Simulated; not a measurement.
# Ta2Nd2O8, PBE: a self-consistent calculation at fixed positions

Program: an electronic-structure code (development build), plane waves with its own PAW datasets. The cell is strained, with displaced atoms. It was generated, and needn't be a real material.

## Input

Lengths are in Å, energies in eV and positions fractional. Keys for the starting density, mixing and convergence are left out.

```yaml
crystal:
  lattice:
    - [0.010795, 5.350411, 0.141302]
    - [5.197361, 0.010795, 0.043493]
    - [2.557339, 2.528755, -5.64186]
  atoms:
    - { symbol: Ta, position: [0.384082, 0.127456, 0.748423] }
    - { symbol: Ta, position: [0.617203, 0.874028, 0.245207] }
    - { symbol: Nd, position: [0.875061, 0.62328, 0.751407] }
    - { symbol: Nd, position: [0.126435, 0.36705, 0.253846] }
    - { symbol: O, position: [0.201011, 0.374404, 0.582119] }
    - { symbol: O, position: [0.886958, 0.214345, 0.0731] }
    - { symbol: O, position: [0.713555, 0.047705, 0.579355] }
    - { symbol: O, position: [0.550652, 0.708825, 0.074942] }
    - { symbol: O, position: [0.79988, 0.628321, 0.419102] }
    - { symbol: O, position: [0.114581, 0.786539, 0.926411] }
    - { symbol: O, position: [0.290646, 0.948807, 0.427637] }
    - { symbol: O, position: [0.457629, 0.292097, 0.920398] }
kpoints:
  mp_grid: { grid: [4, 4, 3], shift: [0.5, 0.0, 0.0] }
magnetization:
  spin_polarized: false
scf:
  occupations: { method: fermi_dirac, width: 0.0281 }
  lower_state_search: "off"
hamiltonian:
  pseudopotentials: { kind: paw }
  xc: pbe
basis:
  ecutwfc: 420
```

## Result

- Free energy: -39079.3717 eV per cell, -3256.6143 eV per atom (its zero depends on the PAW datasets)
- Energy extrapolated to zero smearing: -39079.2843 eV per cell
- Valence electrons: 102
- k-points at the start of the run: 24
- Spin: not polarised

Electrons near each atom are the smooth valence density's integral over a sphere (radii in Å: Ta 1.40, Nd 1.40, O 0.95). The spheres may overlap, only waves up to 11 Å⁻¹ are summed, and the values aren't ionic charges.

| Atom | Electrons |
|---|---|
| Ta 1 | 12.18 |
| Ta 2 | 12.18 |
| Nd 3 | 11.55 |
| Nd 4 | 11.53 |
| O 5 | 5.78 |
| O 6 | 5.73 |
| O 7 | 5.77 |
| O 8 | 5.83 |
| O 9 | 5.75 |
| O 10 | 5.72 |
| O 11 | 5.77 |
| O 12 | 5.81 |

Long-wave Fourier components of the smooth valence density, as its integral over the cell times exp(-iG·r), in electrons:

| h k l | d, Å | Re | Im |
|---|---|---|---|
| 0 0 1 | 5.728 | 0.26 | 0.43 |
| 1 0 0 | 4.945 | -1.39 | 0.26 |
| 0 1 0 | 4.762 | 1.80 | -0.29 |
| 1 0 1 | 4.748 | 0.74 | 0.61 |
| 0 1 1 | 4.704 | 2.00 | -0.01 |
| 1 1 1 | 3.732 | -1.14 | 0.08 |
| 1 -1 0 | 3.720 | -0.30 | 0.03 |
| 1 1 0 | 3.199 | -28.4 | -0.20 |
| 1 0 -1 | 3.188 | -5.65 | 0.74 |
| 1 -1 -1 | 3.156 | -26.2 | 0.51 |
| 0 1 -1 | 3.101 | -6.72 | 0.47 |
| 1 -1 1 | 3.084 | 27.5 | -0.55 |
| 1 1 2 | 3.060 | 26.1 | -0.04 |
| 0 1 2 | 3.053 | -5.65 | -0.12 |

This state isn't known to be the ground state.
